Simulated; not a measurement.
# Ca8O8, PBEsol +U: a self-consistent calculation at fixed positions

Program: an electronic-structure code (development build), plane waves with its own PAW datasets. The cell is a crystal's, with a point defect. It was generated, and needn't be a real material.

## Input

Lengths are in Å, energies in eV and positions fractional. Keys for the starting density, mixing and convergence are left out.

```yaml
crystal:
  lattice:
    - [0.0, 4.87616774, 4.87616774]
    - [4.87616774, 0.0, 4.87616774]
    - [4.87616774, 4.87616774, 0.0]
  atoms:
    - { symbol: Ca, position: [0.0, 0.0, 0.0] }
    - { symbol: Ca, position: [0.014223094, 0.014223094, 0.485776906] }
    - { symbol: Ca, position: [0.014223094, 0.485776906, 0.014223094] }
    - { symbol: Ca, position: [0.014223094, 0.485776906, 0.485776906] }
    - { symbol: Ca, position: [0.485776906, 0.014223094, 0.014223094] }
    - { symbol: Ca, position: [0.485776906, 0.014223094, 0.485776906] }
    - { symbol: Ca, position: [0.485776906, 0.485776906, 0.014223094] }
    - { symbol: Ca, position: [0.5, 0.5, 0.5] }
    - { symbol: O, position: [0.25, 0.25, 0.25] }
    - { symbol: O, position: [0.25, 0.25, 0.75] }
    - { symbol: O, position: [0.25, 0.75, 0.25] }
    - { symbol: O, position: [0.25, 0.75, 0.75] }
    - { symbol: O, position: [0.75, 0.25, 0.25] }
    - { symbol: O, position: [0.75, 0.25, 0.75] }
    - { symbol: O, position: [0.75, 0.75, 0.25] }
    - { symbol: O, position: [0.75, 0.75, 0.75], spin: 1.0 }
kpoints:
  mp_grid: { grid: [3, 3, 3], shift: [0.0, 0.0, 0.0] }
magnetization:
  spin_polarized: true
scf:
  occupations: { method: fermi_dirac }
hamiltonian:
  pseudopotentials: { kind: paw }
  xc: pbesol
  hubbard:
    projectors: all-electron-ortho-atomic
    sites: [{ species: O, l: p, u_eff: 7.89 }]
basis:
  ecutwfc: 420
total_charge: 1
```

## Result

- Free energy: -18856.2174 eV per cell, -1178.5136 eV per atom (its zero depends on the PAW datasets)
- Energy extrapolated to zero smearing: -18856.2174 eV per cell
- Valence electrons: 127
- k-points at the start of the run: 14 (the crystal's symmetry wasn't imposed)
- Spin: collinear
- Total spin moment of the cell: about 1.0 μB

Electrons near each atom are the smooth valence density's integral over a sphere (radii in Å: Ca 1.40, O 0.95). The spheres may overlap, only waves up to 11 Å⁻¹ are summed, and the values aren't ionic charges. The spin moments are the program's own, from other spheres that don't overlap.

| Atom | Electrons | Spin moment, μB |
|---|---|---|
| Ca 1 | 8.52 | 0.00 |
| Ca 2 | 8.53 | 0.00 |
| Ca 3 | 8.53 | 0.00 |
| Ca 4 | 8.53 | 0.00 |
| Ca 5 | 8.53 | 0.00 |
| Ca 6 | 8.53 | 0.00 |
| Ca 7 | 8.53 | 0.00 |
| Ca 8 | 8.52 | 0.00 |
| O 9 | 5.81 | 0.00 |
| O 10 | 5.71 | 0.01 |
| O 11 | 5.71 | 0.01 |
| O 12 | 5.71 | 0.01 |
| O 13 | 5.71 | 0.00 |
| O 14 | 5.71 | 0.00 |
| O 15 | 5.71 | 0.00 |
| O 16 | 5.43 | 0.90 |

Long-wave Fourier components of the smooth valence density, as its integral over the cell times exp(-iG·r), in electrons:

| h k l | d, Å | Re | Im |
|---|---|---|---|
| 0 0 1 | 5.630 | 0.00 | -4.57 |
| 0 1 0 | 5.630 | 0.00 | -4.57 |
| 1 0 0 | 5.630 | 0.00 | -4.48 |
| 1 1 1 | 5.630 | 0.00 | 4.57 |
| 0 1 1 | 4.876 | 0.22 | 0.00 |
| 1 0 1 | 4.876 | 0.22 | 0.00 |
| 1 1 0 | 4.876 | 0.22 | 0.00 |
| 1 0 -1 | 3.448 | 0.19 | 0.00 |
| 1 -1 0 | 3.448 | 0.19 | 0.00 |
| 2 1 1 | 3.448 | 0.19 | 0.00 |
| 0 1 2 | 2.940 | 0.00 | -0.68 |
| 0 2 1 | 2.940 | 0.00 | -0.68 |
| 1 0 2 | 2.940 | 0.00 | -0.60 |
| 1 1 -1 | 2.940 | 0.00 | 0.68 |

This state isn't known to be the ground state.
